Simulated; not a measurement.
# TaSn6K2, PBE: a self-consistent calculation at fixed positions

Program: an electronic-structure code (development build), plane waves with its own PAW datasets. The cell is disordered. It was generated, and needn't be a real material.

## Input

Lengths are in Å, energies in eV and positions fractional. Keys for the starting density, mixing and convergence are left out.

```yaml
crystal:
  lattice:
    - [6.623771, 1.011557, -2.078422]
    - [-1.411465, 7.066275, -0.999615]
    - [-0.368152, 1.493419, 5.192602]
  atoms:
    - { symbol: Ta, position: [0.066588, 0.442955, 0.488484] }
    - { symbol: Sn, position: [0.151594, 0.247721, 0.050325] }
    - { symbol: Sn, position: [0.734563, 0.342797, 0.025827] }
    - { symbol: Sn, position: [0.452383, 0.649583, 0.627687] }
    - { symbol: Sn, position: [0.877514, 0.668215, 0.790946] }
    - { symbol: Sn, position: [0.416716, 0.544793, 0.134512] }
    - { symbol: Sn, position: [0.213379, 0.899468, 0.895771] }
    - { symbol: K, position: [0.511148, 0.09299, 0.584316] }
    - { symbol: K, position: [0.902632, 0.91412, 0.252266] }
kpoints:
  mp_grid: { grid: [3, 3, 4], shift: [0.5, 0.5, 0.5] }
magnetization:
  spin_polarized: false
scf:
  occupations: { method: fermi_dirac }
  lower_state_search: "off"
hamiltonian:
  pseudopotentials: { kind: paw }
  xc: pbe
basis:
  ecutwfc: 420
```

## Result

- Free energy: -49149.2505 eV per cell, -5461.0278 eV per atom (its zero depends on the PAW datasets)
- Energy extrapolated to zero smearing: -49149.1411 eV per cell
- Valence electrons: 115
- k-points at the start of the run: 18
- Spin: not polarised

Electrons near each atom are the smooth valence density's integral over a sphere (radii in Å: Ta 1.40, Sn 1.40, K 1.40). The spheres may overlap, only waves up to 11 Å⁻¹ are summed, and the values aren't ionic charges.

| Atom | Electrons |
|---|---|
| Ta 1 | 10.82 |
| Sn 2 | 12.35 |
| Sn 3 | 12.33 |
| Sn 4 | 12.35 |
| Sn 5 | 12.34 |
| Sn 6 | 12.34 |
| Sn 7 | 12.29 |
| K 8 | 7.90 |
| K 9 | 7.93 |

Long-wave Fourier components of the smooth valence density, as its integral over the cell times exp(-iG·r), in electrons:

| h k l | d, Å | Re | Im |
|---|---|---|---|
| 0 1 0 | 7.186 | -19.5 | 4.57 |
| 1 0 0 | 6.666 | 4.03 | -10.5 |
| 0 0 1 | 5.088 | 17.2 | 7.96 |
| 1 1 0 | 5.004 | 5.95 | -8.89 |
| 1 0 -1 | 4.836 | 7.30 | 0.61 |
| 1 -1 0 | 4.778 | 4.20 | 0.62 |
| 0 1 1 | 4.497 | -15.3 | -7.35 |
| 1 -1 -1 | 4.244 | -6.21 | -3.24 |
| 0 1 -1 | 3.877 | 16.2 | -10.5 |
| 1 1 -1 | 3.814 | 9.45 | -3.12 |
| 0 2 0 | 3.593 | 0.72 | 0.20 |
| 1 0 1 | 3.547 | 6.05 | -4.28 |
| 1 1 1 | 3.364 | 23.5 | -19.8 |
| 2 0 0 | 3.333 | 4.64 | 6.55 |

This state isn't known to be the ground state.
